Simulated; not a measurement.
# Li8Pb3, PBE: a self-consistent calculation at fixed positions

Program: an electronic-structure code (development build), plane waves with its own PAW datasets. The cell matches entry 1528240 of the Crystallography Open Database, at 1.036 times its volume per atom.

## Input

Lengths are in Å, energies in eV and positions fractional. Keys for the starting density, mixing and convergence are left out.

```yaml
crystal:
  lattice:
    - [0.0, 4.813795, 0.0]
    - [4.16919, -2.406898, 0.0]
    - [2.779008, 0.0, -10.810204]
  atoms:
    - { symbol: Li, position: [0.1818, 0.3636, 0.4545] }
    - { symbol: Li, position: [0.8182, 0.6364, 0.5455] }
    - { symbol: Li, position: [0.0909, 0.1818, 0.7273] }
    - { symbol: Li, position: [0.9091, 0.8182, 0.2727] }
    - { symbol: Pb, position: [0.4545, 0.909, 0.6364] }
    - { symbol: Pb, position: [0.5455, 0.091, 0.3636] }
    - { symbol: Pb, position: [0.0, 0.0, 0.0] }
    - { symbol: Li, position: [0.2727, 0.5454, 0.1818] }
    - { symbol: Li, position: [0.7273, 0.4546, 0.8182] }
    - { symbol: Li, position: [0.3636, 0.7272, 0.9091] }
    - { symbol: Li, position: [0.6364, 0.2728, 0.0909] }
kpoints:
  mp_grid: { grid: [4, 5, 2], shift: [0.0, 0.0, 0.5] }
magnetization:
  spin_polarized: false
scf:
  occupations: { method: fermi_dirac }
  lower_state_search: "off"
hamiltonian:
  pseudopotentials: { kind: paw }
  xc: pbe
basis:
  ecutwfc: 420
```

## Result

- Free energy: -37360.3820 eV per cell, -3396.3984 eV per atom (its zero depends on the PAW datasets)
- Energy extrapolated to zero smearing: -37360.3421 eV per cell
- Valence electrons: 66
- k-points at the start of the run: 20
- Spin: not polarised

Electrons near each atom are the smooth valence density's integral over a sphere (radii in Å: Li 1.40, Pb 1.40). The spheres may overlap, only waves up to 11 Å⁻¹ are summed, and the values aren't ionic charges.

| Atom | Electrons |
|---|---|
| Li 1 | 2.60 |
| Li 2 | 2.60 |
| Li 3 | 2.64 |
| Li 4 | 2.64 |
| Pb 5 | 12.11 |
| Pb 6 | 12.11 |
| Pb 7 | 12.09 |
| Li 8 | 2.48 |
| Li 9 | 2.48 |
| Li 10 | 2.62 |
| Li 11 | 2.62 |

Long-wave Fourier components of the smooth valence density, as the integral over the cell of the density times exp(-iG·r), in electrons:

| h k l | d, Å | Re | Im |
|---|---|---|---|
| 0 0 1 | 10.810 | -3.20 | 0.00 |
| 0 0 2 | 5.405 | 6.36 | 0.00 |
| 0 1 1 | 4.135 | -6.97 | 0.00 |
| 1 0 0 | 4.135 | -6.96 | 0.00 |
| 1 -1 0 | 4.135 | -6.96 | 0.00 |
| 0 1 0 | 4.038 | 20.2 | 0.00 |
| 1 -1 -1 | 4.038 | 20.3 | 0.00 |
| 1 0 1 | 4.038 | 20.3 | 0.00 |
| 0 1 2 | 3.708 | 12.8 | 0.00 |
| 1 0 -1 | 3.708 | 12.8 | 0.00 |
| 1 -1 1 | 3.708 | 12.8 | 0.00 |
| 0 0 3 | 3.603 | 18.6 | 0.00 |
| 0 1 -1 | 3.507 | 4.83 | 0.00 |
| 1 0 2 | 3.507 | 4.83 | 0.00 |

This state isn't known to be the ground state.
